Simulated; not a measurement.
# Mn2Rh2, a composed functional: a self-consistent calculation at fixed positions

Program: an electronic-structure code (development build), plane waves with its own PAW datasets. The cell is strained, with displaced atoms. It was generated, and needn't be a real material.

## Input

Lengths are in Å, energies in eV and positions fractional. Keys for the starting density, mixing and convergence are left out.

```yaml
crystal:
  lattice:
    - [4.060654, 0.031735, 0.035383]
    - [0.031735, 3.961595, 0.014713]
    - [0.032052, 0.013327, 3.546872]
  atoms:
    - { symbol: Mn, position: [0.448834, 0.498603, 0.927807], spin: 4.5 }
    - { symbol: Rh, position: [0.998119, 0.514409, 0.417743], spin: 1.0 }
    - { symbol: Rh, position: [0.504313, 0.986459, 0.480638], spin: 1.0 }
    - { symbol: Mn, position: [0.993108, 0.051082, 0.049524], spin: 4.5 }
kpoints:
  mp_grid: { grid: [3, 3, 3], shift: [0, 0, 0] }
magnetization:
  spin_polarized: true
scf:
  occupations: { method: fermi_dirac }
hamiltonian:
  pseudopotentials: { kind: paw }
  xc:
    exchange: pbe
    correlation: pbe
    exx: { coeff: 0.457, omega: 0.236 }
basis:
  ecutwfc: 420
```

## Result

The hybrid ran on the mesh above. Its free energy and density were then corrected to a 5×5×5 mesh, by adding the change that a PBE run showed between the two meshes.

- Free energy: -20610.3268 eV per cell, -5152.5817 eV per atom (its zero depends on the PAW datasets)
- Valence electrons: 64
- k-points at the start of the run: 14
- Spin: collinear
- Total spin moment of the cell: about 9.5 μB

Electrons near each atom are the smooth valence density's integral over a sphere (radii in Å: Mn 1.40, Rh 1.40). The spheres may overlap, only waves up to 11 Å⁻¹ are summed, and the values aren't ionic charges. The spin moments are the program's own, from other spheres that don't overlap.

| Atom | Electrons | Spin moment, μB |
|---|---|---|
| Mn 1 | 14.37 | 4.29 |
| Rh 2 | 16.63 | 0.56 |
| Rh 3 | 16.50 | 0.67 |
| Mn 4 | 14.57 | 4.09 |

Long-wave Fourier components of the smooth valence density, as its integral over the cell times exp(-iG·r), in electrons:

| h k l | d, Å | Re | Im |
|---|---|---|---|
| 1 0 0 | 4.060 | 0.64 | -2.79 |
| 0 1 0 | 3.961 | -0.59 | -1.60 |
| 0 0 1 | 3.546 | -1.71 | -6.07 |
| 1 1 0 | 2.858 | -1.56 | 0.72 |
| 1 -1 0 | 2.813 | -1.58 | 6.75 |
| 1 0 1 | 2.695 | 3.70 | -13.4 |
| 0 1 1 | 2.652 | -1.52 | -7.89 |
| 1 0 -1 | 2.648 | 0.59 | 7.84 |
| 0 1 -1 | 2.633 | -0.75 | -1.08 |
| 1 1 1 | 2.245 | 27.8 | 6.03 |
| 1 -1 1 | 2.212 | 28.2 | 10.8 |
| 1 1 -1 | 2.206 | 30.5 | -5.55 |
| 1 -1 -1 | 2.196 | 29.0 | -0.87 |
| 2 0 0 | 2.030 | 27.5 | 5.04 |

A later search on this cell and these settings reached a state 31 meV per atom lower, so the state above isn't the ground state.
